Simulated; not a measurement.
# I2Ni4, PBE: a self-consistent calculation at fixed positions

Program: an electronic-structure code (development build), plane waves with its own PAW datasets. The cell is a known structure type with other elements put in, then strained and with its atoms displaced. It was generated, and needn't be a real material.

## Input

Lengths are in Å, energies in eV and positions fractional. Keys for the starting density, mixing and convergence are left out.

```yaml
crystal:
  lattice:
    - [-0.009637, 3.871269, 4.017248]
    - [4.138033, -0.002702, 4.010313]
    - [4.144305, 3.870606, -0.008974]
  atoms:
    - { symbol: I, position: [0.99642, 0.957349, 0.030784] }
    - { symbol: I, position: [0.236912, 0.193093, 0.309852] }
    - { symbol: Ni, position: [0.660105, 0.543629, 0.707626], spin: 2, spin_axis: [1.0, 0.0, 0.0] }
    - { symbol: Ni, position: [0.058159, 0.651565, 0.637833], spin: 2, spin_axis: [-0.5, 0.86602, 0.0] }
    - { symbol: Ni, position: [0.598979, 0.645067, 0.152301], spin: 2, spin_axis: [-0.49999, -0.86603, 0.0] }
    - { symbol: Ni, position: [0.694445, 0.059674, 0.665495], spin: 2, spin_axis: [1.0, 1.0e-05, 0.0] }
kpoints:
  mp_grid: { grid: [4, 4, 4], shift: [0.5, 0.5, 0.5] }
magnetization:
  noncollinear: true
  spin_orbit: false
scf:
  occupations: { method: fermi_dirac }
hamiltonian:
  pseudopotentials: { kind: paw }
  xc: pbe
basis:
  ecutwfc: 420
```

## Result

- Free energy: -38378.9513 eV per cell, -6396.4919 eV per atom (its zero depends on the PAW datasets)
- Energy extrapolated to zero smearing: -38378.7506 eV per cell
- Valence electrons: 106
- k-points at the start of the run: 32
- Spin: spinor wavefunctions
- Total spin moment of the cell: about (3.3, -0.3, 0.0) μB

Electrons near each atom are the smooth valence density's integral over a sphere (radii in Å: I 1.40, Ni 1.38). The spheres may overlap, only waves up to 11 Å⁻¹ are summed, and the values aren't ionic charges. The spin moments are the program's own, under a smooth weight round each atom that overlaps its neighbours', so an atom can show some of a neighbour's spin and they needn't add up to the total.

| Atom | Electrons | Spin moment (x, y, z), μB |
|---|---|---|
| I 1 | 14.97 | 0.08, -0.01, 0.00 |
| I 2 | 14.96 | 0.05, 0.00, 0.00 |
| Ni 3 | 17.11 | 0.77, -0.07, 0.00 |
| Ni 4 | 17.25 | 0.80, -0.07, 0.00 |
| Ni 5 | 17.07 | 0.74, -0.07, 0.00 |
| Ni 6 | 17.25 | 0.75, -0.07, 0.00 |

Long-wave Fourier components of the smooth valence density, as its integral over the cell times exp(-iG·r), in electrons:

| h k l | d, Å | Re | Im |
|---|---|---|---|
| 1 0 0 | 4.634 | 2.47 | 18.9 |
| 0 0 1 | 4.633 | -5.09 | 13.1 |
| 0 1 0 | 4.624 | -1.86 | 15.0 |
| 1 1 1 | 4.620 | -9.66 | -7.29 |
| 0 1 1 | 4.146 | -1.89 | 0.79 |
| 1 1 0 | 4.018 | 2.08 | -1.59 |
| 1 0 1 | 3.872 | -24.4 | 7.98 |
| 1 0 -1 | 2.891 | 19.9 | -2.92 |
| 1 2 1 | 2.880 | 18.2 | -1.36 |
| 1 -1 0 | 2.831 | 21.3 | -7.43 |
| 1 1 2 | 2.829 | 20.8 | 3.54 |
| 0 1 -1 | 2.789 | 11.9 | 11.9 |
| 2 1 1 | 2.788 | 19.1 | -7.38 |
| 1 -1 -1 | 2.480 | 14.5 | 27.4 |

This state isn't known to be the ground state.
